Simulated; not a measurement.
# NaOCN, PBE: a self-consistent calculation at fixed positions

Program: an electronic-structure code (development build), plane waves with its own PAW datasets. The cell is strained, with displaced atoms. It was generated, and needn't be a real material.

## Input

Lengths are in Å, energies in eV and positions fractional. Keys for the starting density, mixing and convergence are left out.

```yaml
crystal:
  lattice:
    - [1.224955, -3.460505, 0.025602]
    - [-0.009285, 1.95949, -3.010863]
    - [4.278248, 3.401922, -0.045505]
  atoms:
    - { symbol: Na, position: [0.496693, 0.502386, 0.490537] }
    - { symbol: O, position: [0.909964, 0.074087, 0.758248] }
    - { symbol: C, position: [0.994758, 0.019051, 0.987084] }
    - { symbol: "N", position: [0.072431, 0.93962, 0.249032] }
kpoints:
  mp_grid: { grid: [6, 6, 4], shift: [0.5, 0.5, 0.5] }
magnetization:
  spin_polarized: false
scf:
  occupations: { method: fermi_dirac }
  lower_state_search: "off"
hamiltonian:
  pseudopotentials: { kind: paw }
  xc: pbe
basis:
  ecutwfc: 420
```

## Result

- Free energy: -2689.3394 eV per cell, -672.3348 eV per atom (its zero depends on the PAW datasets)
- Energy extrapolated to zero smearing: -2689.3394 eV per cell
- Valence electrons: 24
- k-points at the start of the run: 72
- Spin: not polarised

Electrons near each atom are the smooth valence density's integral over a sphere (radii in Å: Na 1.40, O 0.95, C 1.06, N 1.02). The spheres may overlap, only waves up to 11 Å⁻¹ are summed, and the values aren't ionic charges.

| Atom | Electrons |
|---|---|
| Na 1 | 8.36 |
| O 2 | 6.09 |
| C 3 | 5.38 |
| N 4 | 5.05 |

Long-wave Fourier components of the smooth valence density, as its integral over the cell times exp(-iG·r), in electrons:

| h k l | d, Å | Re | Im |
|---|---|---|---|
| 0 0 1 | 5.046 | -4.45 | 0.56 |
| 1 -1 -1 | 3.098 | 2.05 | 0.55 |
| 1 0 0 | 3.081 | 2.40 | 0.81 |
| 0 1 0 | 2.994 | 2.58 | -0.87 |
| 1 -1 0 | 2.923 | 13.1 | 1.80 |
| 1 0 -1 | 2.873 | 12.5 | -0.91 |
| 0 1 1 | 2.861 | 11.9 | 0.90 |
| 0 0 2 | 2.523 | 0.94 | 1.23 |
| 1 0 1 | 2.439 | 4.56 | 1.48 |
| 1 -1 -2 | 2.426 | 4.19 | -1.87 |
| 0 1 -1 | 2.360 | 4.99 | -1.64 |
| 1 -1 1 | 2.190 | -8.94 | 0.06 |
| 0 1 2 | 2.175 | -9.33 | 0.39 |
| 1 0 -2 | 2.154 | -8.99 | -0.64 |

This state isn't known to be the ground state.
